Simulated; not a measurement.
# Co2S6Ta2, r2SCAN: a self-consistent calculation at fixed positions

Program: an electronic-structure code (development build), plane waves with its own PAW datasets. The cell is a known structure type with other elements put in, then strained and with its atoms displaced. It was generated, and needn't be a real material.

## Input

Lengths are in Å, energies in eV and positions fractional. Keys for the starting density, mixing and convergence are left out.

```yaml
crystal:
  lattice:
    - [3.135851, -0.010065, 0.087877]
    - [1.588888, -6.560656, 0.117577]
    - [-0.201726, 0.081161, -7.439673]
  atoms:
    - { symbol: Co, position: [0.957018, 0.99797, 0.74307] }
    - { symbol: Co, position: [0.000957, 0.998721, 0.237665] }
    - { symbol: S, position: [0.875796, 0.208524, 0.00525] }
    - { symbol: S, position: [0.123524, 0.772555, 0.506937] }
    - { symbol: S, position: [0.665249, 0.65901, 0.833601] }
    - { symbol: S, position: [0.325119, 0.338282, 0.335847] }
    - { symbol: Ta, position: [0.275394, 0.469577, 0.996037] }
    - { symbol: Ta, position: [0.704847, 0.516565, 0.515823] }
    - { symbol: S, position: [0.680485, 0.667049, 0.17927] }
    - { symbol: S, position: [0.325153, 0.343513, 0.69313] }
kpoints:
  mp_grid: { grid: [6, 3, 3], shift: [0.5, 0.5, 0.0] }
magnetization:
  spin_polarized: false
scf:
  occupations: { method: fermi_dirac }
  lower_state_search: "off"
hamiltonian:
  pseudopotentials: { kind: paw }
  xc: r2scan
basis:
  ecutwfc: 500
```

## Result

- Free energy: -35587.6761 eV per cell, -3558.7676 eV per atom (its zero depends on the PAW datasets)
- Energy extrapolated to zero smearing: -35587.4965 eV per cell
- Valence electrons: 96
- k-points at the start of the run: 27
- Spin: not polarised

Electrons near each atom are the smooth valence density's integral over a sphere (radii in Å: Co 1.39, S 1.32, Ta 1.40). The spheres may overlap, only waves up to 11 Å⁻¹ are summed, and the values aren't ionic charges.

| Atom | Electrons |
|---|---|
| Co 1 | 16.34 |
| Co 2 | 16.31 |
| S 3 | 5.81 |
| S 4 | 5.81 |
| S 5 | 5.75 |
| S 6 | 5.68 |
| Ta 7 | 11.93 |
| Ta 8 | 12.00 |
| S 9 | 5.60 |
| S 10 | 5.82 |

Long-wave Fourier components of the smooth valence density, as its integral over the cell times exp(-iG·r), in electrons:

| h k l | d, Å | Re | Im |
|---|---|---|---|
| 0 0 1 | 7.430 | 0.96 | 1.73 |
| 0 1 0 | 6.554 | 1.16 | -0.36 |
| 0 1 -1 | 4.969 | 1.02 | -3.25 |
| 0 1 1 | 4.863 | 1.02 | -6.32 |
| 0 0 2 | 3.715 | -12.5 | -3.97 |
| 0 2 0 | 3.277 | 29.3 | 1.21 |
| 0 1 -2 | 3.263 | -35.9 | 2.13 |
| 0 1 2 | 3.202 | -34.0 | -3.39 |
| 1 1 0 | 3.050 | 24.9 | 4.02 |
| 1 0 0 | 3.043 | 20.8 | 3.09 |
| 0 2 -1 | 3.023 | 0.60 | -3.61 |
| 0 2 1 | 2.974 | -0.14 | -1.28 |
| 1 1 -1 | 2.882 | 2.39 | 5.83 |
| 1 0 -1 | 2.865 | 4.43 | -4.17 |

This state isn't known to be the ground state.
